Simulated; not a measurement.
# CuGe, r2SCAN +U: a self-consistent calculation at fixed positions

Program: an electronic-structure code (development build), plane waves with its own PAW datasets. The cell is a known structure type with other elements put in, then strained and with its atoms displaced. It was generated, and needn't be a real material.

## Input

Lengths are in Å, energies in eV and positions fractional. Keys for the starting density, mixing and convergence are left out.

```yaml
crystal:
  lattice:
    - [0.007326, 2.601639, 2.573731]
    - [2.619505, 0.004965, 2.576092]
    - [2.655445, 2.63994, -0.030975]
  atoms:
    - { symbol: Cu, position: [0.511693, 0.499643, 0.505164] }
    - { symbol: Ge, position: [0.000154, 0.003495, 0.991062] }
kpoints:
  mp_grid: { grid: [6, 6, 6], shift: [0.0, 0.0, 0.0] }
magnetization:
  spin_polarized: false
scf:
  occupations: { method: tetrahedron }
  lower_state_search: "off"
hamiltonian:
  pseudopotentials: { kind: paw }
  xc: r2scan
  hubbard: { projectors: atomic, sites: [{ species: Cu, l: d, u_eff: 2.09 }] }
basis:
  ecutwfc: 500
```

## Result

- Free energy: -10933.1403 eV per cell, -5466.5702 eV per atom (its zero depends on the PAW datasets)
- Valence electrons: 33
- k-points at the start of the run: 112
- Spin: not polarised

Electrons near each atom are the smooth valence density's integral over a sphere (radii in Å: Cu 1.40, Ge 1.40). The spheres may overlap, only waves up to 11 Å⁻¹ are summed, and the values aren't ionic charges.

| Atom | Electrons |
|---|---|
| Cu 1 | 18.53 |
| Ge 2 | 12.81 |

Eigenvalues of the Hubbard occupation matrices (for one spin):

- Cu 1 3d: 0.97 0.97 0.99 1.00 1.00

Long-wave Fourier components of the smooth valence density, as its integral over the cell times exp(-iG·r), in electrons:

| h k l | d, Å | Re | Im |
|---|---|---|---|
| 0 0 1 | 3.059 | -4.98 | 1.03 |
| 1 1 1 | 3.011 | -4.89 | 1.84 |
| 0 1 0 | 3.004 | -4.96 | -0.25 |
| 1 0 0 | 3.000 | -4.91 | 1.07 |
| 0 1 1 | 2.633 | 22.5 | -0.11 |
| 1 0 1 | 2.618 | 22.3 | -0.96 |
| 1 1 0 | 2.590 | 22.2 | -1.17 |
| 1 1 2 | 1.872 | 17.6 | -0.85 |
| 1 0 -1 | 1.857 | 17.6 | -0.83 |
| 0 1 -1 | 1.853 | 17.5 | -0.16 |
| 1 -1 0 | 1.842 | 17.4 | -0.66 |
| 1 2 1 | 1.837 | 17.4 | -1.00 |
| 2 1 1 | 1.830 | 17.2 | -1.65 |
| 0 1 2 | 1.599 | -3.29 | 1.13 |

This state isn't known to be the ground state.
